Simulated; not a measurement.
# Ni4Au8, PBE: a self-consistent calculation at fixed positions

Program: an electronic-structure code (development build), plane waves with its own PAW datasets. The cell is a known structure type with other elements put in, then strained and with its atoms displaced. It was generated, and needn't be a real material.

## Input

Lengths are in Å, energies in eV and positions fractional. Keys for the starting density, mixing and convergence are left out.

```yaml
crystal:
  lattice:
    - [5.488105, 0.18089, -0.03752]
    - [0.18089, 5.343655, -0.076739]
    - [-0.03752, -0.076739, 5.474842]
  atoms:
    - { symbol: Ni, position: [0.019263, 0.996803, 0.01218] }
    - { symbol: Ni, position: [0.498968, 0.992636, 0.487351] }
    - { symbol: Ni, position: [0.491386, 0.511055, 0.002451] }
    - { symbol: Ni, position: [0.99668, 0.498128, 0.481796] }
    - { symbol: Au, position: [0.401432, 0.379952, 0.385081] }
    - { symbol: Au, position: [0.129851, 0.614026, 0.8811] }
    - { symbol: Au, position: [0.877651, 0.121217, 0.619883] }
    - { symbol: Au, position: [0.627761, 0.882954, 0.111019] }
    - { symbol: Au, position: [0.615795, 0.62219, 0.624049] }
    - { symbol: Au, position: [0.887763, 0.38112, 0.122088] }
    - { symbol: Au, position: [0.108485, 0.862301, 0.388065] }
    - { symbol: Au, position: [0.385379, 0.120111, 0.896661] }
kpoints:
  mp_grid: { grid: [4, 4, 4], shift: [0.5, 0.5, 0.0] }
magnetization:
  spin_polarized: false
scf:
  occupations: { method: fermi_dirac }
  lower_state_search: "off"
hamiltonian:
  pseudopotentials: { kind: paw }
  xc: pbe
basis:
  ecutwfc: 420
```

## Result

- Free energy: -128532.9584 eV per cell, -10711.0799 eV per atom (its zero depends on the PAW datasets)
- Energy extrapolated to zero smearing: -128532.7797 eV per cell
- Valence electrons: 224
- k-points at the start of the run: 32
- Spin: not polarised

Electrons near each atom are the smooth valence density's integral over a sphere (radii in Å: Ni 1.38, Au 1.40). The spheres may overlap, only waves up to 11 Å⁻¹ are summed, and the values aren't ionic charges.

| Atom | Electrons |
|---|---|
| Ni 1 | 19.09 |
| Ni 2 | 19.02 |
| Ni 3 | 19.19 |
| Ni 4 | 19.18 |
| Au 5 | 18.60 |
| Au 6 | 18.56 |
| Au 7 | 18.46 |
| Au 8 | 18.71 |
| Au 9 | 18.62 |
| Au 10 | 18.56 |
| Au 11 | 18.64 |
| Au 12 | 18.66 |

Long-wave Fourier components of the smooth valence density, as its integral over the cell times exp(-iG·r), in electrons:

| h k l | d, Å | Re | Im |
|---|---|---|---|
| 1 0 0 | 5.479 | -1.16 | -0.54 |
| 0 0 1 | 5.473 | 1.11 | -4.25 |
| 0 1 0 | 5.333 | -1.48 | 2.72 |
| 1 1 0 | 3.955 | 1.38 | 0.92 |
| 1 0 -1 | 3.896 | -1.73 | -1.95 |
| 0 1 -1 | 3.874 | 2.01 | -0.29 |
| 1 0 1 | 3.848 | 0.03 | -6.71 |
| 0 1 1 | 3.768 | 0.77 | -0.71 |
| 1 -1 0 | 3.701 | -1.17 | 0.89 |
| 1 1 -1 | 3.251 | 13.2 | -3.60 |
| 1 1 1 | 3.162 | 15.9 | 0.89 |
| 1 -1 1 | 3.081 | 15.3 | 3.41 |
| 1 -1 -1 | 3.050 | 21.3 | -0.39 |
| 2 0 0 | 2.739 | 61.0 | -1.49 |

This state isn't known to be the ground state.
